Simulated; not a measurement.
# LuClF, r2SCANh: a self-consistent calculation at fixed positions

Program: an electronic-structure code (development build), plane waves with its own PAW datasets. The system is an isolated atom, molecule or cluster in a periodic box.

## Input

Lengths are in Å, energies in eV and positions fractional. Keys for the starting density, mixing and convergence are left out.

```yaml
crystal:
  lattice:
    - [12.699341, 0.0, 0.0]
    - [0.0, 12.699341, 0.0]
    - [0.0, 0.0, 12.699341]
  atoms:
    - { symbol: Lu, position: [0.5, 0.5, 0.5] }
    - { symbol: Cl, position: [0.5, 0.5, 0.723658264] }
    - { symbol: F, position: [0.5, 0.5, 0.301445443] }
kpoints:
  mp_grid: { grid: [1, 1, 1], shift: [0, 0, 0] }
magnetization:
  spin_polarized: false
scf:
  occupations: { method: fermi_dirac }
hamiltonian:
  pseudopotentials: { kind: paw }
  xc: r2scanh
total_charge: 1
basis:
  ecutwfc: 500
```

## Result

- Free energy: -16628.4540 eV per cell, -5542.8180 eV per atom (its zero depends on the PAW datasets)
- Valence electrons: 38
- k-points at the start of the run: 1
- Spin: not polarised

Electrons near each atom are the smooth valence density's integral over a sphere (radii in Å: Lu 1.40, Cl 1.28, F 0.96). The spheres may overlap, only waves up to 11 Å⁻¹ are summed, and the values aren't ionic charges.

| Atom | Electrons |
|---|---|
| Lu 1 | 22.25 |
| Cl 2 | 6.05 |
| F 3 | 6.58 |

Long-wave Fourier components of the smooth valence density, as its integral over the cell times exp(-iG·r), in electrons:

| h k l | d, Å | Re | Im |
|---|---|---|---|
| 0 0 1 | 12.699 | -26.3 | 0.00 |
| 0 1 0 | 12.699 | -37.1 | 0.00 |
| 1 0 0 | 12.699 | -37.1 | 0.00 |
| 0 1 1 | 8.980 | 25.8 | 0.18 |
| 0 1 -1 | 8.980 | 25.8 | -0.18 |
| 1 0 1 | 8.980 | 25.8 | 0.18 |
| 1 0 -1 | 8.980 | 25.8 | -0.18 |
| 1 1 0 | 8.980 | 36.3 | 0.00 |
| 1 -1 0 | 8.980 | 36.3 | 0.00 |
| 1 1 1 | 7.332 | -25.3 | -0.34 |
| 1 1 -1 | 7.332 | -25.3 | 0.34 |
| 1 -1 1 | 7.332 | -25.3 | -0.34 |
| 1 -1 -1 | 7.332 | -25.3 | 0.34 |
| 0 0 2 | 6.350 | 9.83 | 1.93 |

This state isn't known to be the ground state.
